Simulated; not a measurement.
# Mn2O2, r2SCAN +U: a self-consistent calculation at fixed positions

Program: an electronic-structure code (development build), plane waves with its own PAW datasets. The cell is a known structure type with other elements put in, at an estimated volume. It was generated, and needn't be a real material.

## Input

Lengths are in Å, energies in eV and positions fractional. Keys for the starting density, mixing and convergence are left out.

```yaml
crystal:
  lattice:
    - [2.37820078, 2.37820078, 0.0]
    - [-2.37820078, 2.37820078, 0.0]
    - [0.0, 0.0, 4.75640156]
  atoms:
    - { symbol: Mn, position: [0.0, 0.0, 0.0], spin: 5.0 }
    - { symbol: Mn, position: [0.5, 0.5, 0.5], spin: -5.0 }
    - { symbol: O, position: [0.5, 0.0, 0.25] }
    - { symbol: O, position: [0.0, 0.5, 0.75] }
kpoints:
  mp_grid: { grid: [5, 5, 4], shift: [0.5, 0.5, 0.0] }
magnetization:
  spin_polarized: true
scf:
  occupations: { method: fermi_dirac, width: 0.0139 }
hamiltonian:
  pseudopotentials: { kind: paw }
  xc: r2scan
  hubbard:
    projectors: all-electron-ortho-atomic
    sites: [{ species: Mn, l: d, u_eff: 2.69 }]
basis:
  ecutwfc: 500
```

## Result

- Free energy: -8946.5025 eV per cell, -2236.6256 eV per atom (its zero depends on the PAW datasets)
- Energy extrapolated to zero smearing: -8946.5025 eV per cell
- Valence electrons: 42
- k-points at the start of the run: 18
- Spin: collinear
- Total spin moment of the cell: about 0.0 μB

Electrons near each atom are the smooth valence density's integral over a sphere (radii in Å: Mn 1.40, O 0.95). The spheres may overlap, only waves up to 11 Å⁻¹ are summed, and the values aren't ionic charges. The spin moments are the program's own, from other spheres that don't overlap.

| Atom | Electrons | Spin moment, μB |
|---|---|---|
| Mn 1 | 14.31 | 4.05 |
| Mn 2 | 14.31 | -4.05 |
| O 3 | 5.75 | 0.00 |
| O 4 | 5.75 | 0.00 |

Long-wave Fourier components of the smooth valence density, as its integral over the cell times exp(-iG·r), in electrons:

| h k l | d, Å | Re | Im |
|---|---|---|---|
| 0 1 1 | 2.746 | 19.6 | -8.62 |
| 0 1 -1 | 2.746 | 19.6 | 8.62 |
| 1 0 1 | 2.746 | 19.6 | 8.62 |
| 1 0 -1 | 2.746 | 19.6 | -8.62 |
| 1 1 0 | 2.378 | 10.2 | 0.00 |
| 0 0 2 | 2.378 | 10.3 | 0.00 |
| 1 -1 0 | 2.378 | 10.2 | 0.00 |
| 0 2 0 | 1.682 | 17.0 | 0.00 |
| 1 1 2 | 1.682 | 17.0 | 0.00 |
| 1 1 -2 | 1.682 | 17.0 | 0.00 |
| 1 -1 2 | 1.682 | 17.0 | 0.00 |
| 1 -1 -2 | 1.682 | 17.0 | 0.00 |
| 2 0 0 | 1.682 | 17.0 | 0.00 |
| 0 1 3 | 1.434 | 9.88 | 3.16 |

This state isn't known to be the ground state.
